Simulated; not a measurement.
# Mg2Sr2Sb2, r2SCAN: a self-consistent calculation at fixed positions

Program: an electronic-structure code (development build), plane waves with its own PAW datasets. The cell is a known structure type with other elements put in, at an estimated volume. It was generated, and needn't be a real material.

## Input

Lengths are in Å, energies in eV and positions fractional. Keys for the starting density, mixing and convergence are left out.

```yaml
crystal:
  lattice:
    - [4.846238, 0.0, 0.0]
    - [0.0, 4.846238, 0.0]
    - [0.0, 0.0, 7.957287]
  atoms:
    - { symbol: Mg, position: [0.0, 0.0, 0.0] }
    - { symbol: Mg, position: [0.5, 0.5, 0.0] }
    - { symbol: Sr, position: [0.5, 0.0, 0.63839] }
    - { symbol: Sr, position: [0.0, 0.5, 0.36161] }
    - { symbol: Sb, position: [0.5, 0.0, 0.22429] }
    - { symbol: Sb, position: [0.0, 0.5, 0.77571] }
kpoints:
  mp_grid: { grid: [4, 4, 3], shift: [0.5, 0.5, 0.0] }
magnetization:
  spin_polarized: false
scf:
  occupations: { method: fermi_dirac, width: 0.021 }
  lower_state_search: "off"
hamiltonian:
  pseudopotentials: { kind: paw }
  xc: r2scan
basis:
  ecutwfc: 500
```

## Result

- Free energy: -23965.3113 eV per cell, -3994.2185 eV per atom (its zero depends on the PAW datasets)
- Energy extrapolated to zero smearing: -23965.3061 eV per cell
- Valence electrons: 70
- k-points at the start of the run: 6
- Spin: not polarised

Electrons near each atom are the smooth valence density's integral over a sphere (radii in Å: Mg 1.40, Sr 1.40, Sb 1.40). The spheres may overlap, only waves up to 11 Å⁻¹ are summed, and the values aren't ionic charges.

| Atom | Electrons |
|---|---|
| Mg 1 | 8.82 |
| Mg 2 | 8.82 |
| Sr 3 | 8.02 |
| Sr 4 | 8.02 |
| Sb 5 | 13.17 |
| Sb 6 | 13.17 |

Long-wave Fourier components of the smooth valence density, as its integral over the cell times exp(-iG·r), in electrons:

| h k l | d, Å | Re | Im |
|---|---|---|---|
| 0 0 1 | 7.957 | 11.8 | 0.00 |
| 0 1 1 | 4.139 | 0.00 | -12.5 |
| 0 1 -1 | 4.139 | 0.00 | 12.5 |
| 1 0 1 | 4.139 | 0.00 | 12.5 |
| 1 0 -1 | 4.139 | 0.00 | -12.5 |
| 0 0 2 | 3.979 | -6.81 | 0.00 |
| 1 1 0 | 3.427 | -15.3 | 0.00 |
| 1 -1 0 | 3.427 | -15.3 | 0.00 |
| 1 1 1 | 3.147 | 17.6 | 0.00 |
| 1 1 -1 | 3.147 | 17.6 | 0.00 |
| 1 -1 1 | 3.147 | 17.6 | 0.00 |
| 1 -1 -1 | 3.147 | 17.6 | 0.00 |
| 0 1 2 | 3.075 | 0.00 | -15.1 |
| 0 1 -2 | 3.075 | 0.00 | 15.1 |

This state isn't known to be the ground state.
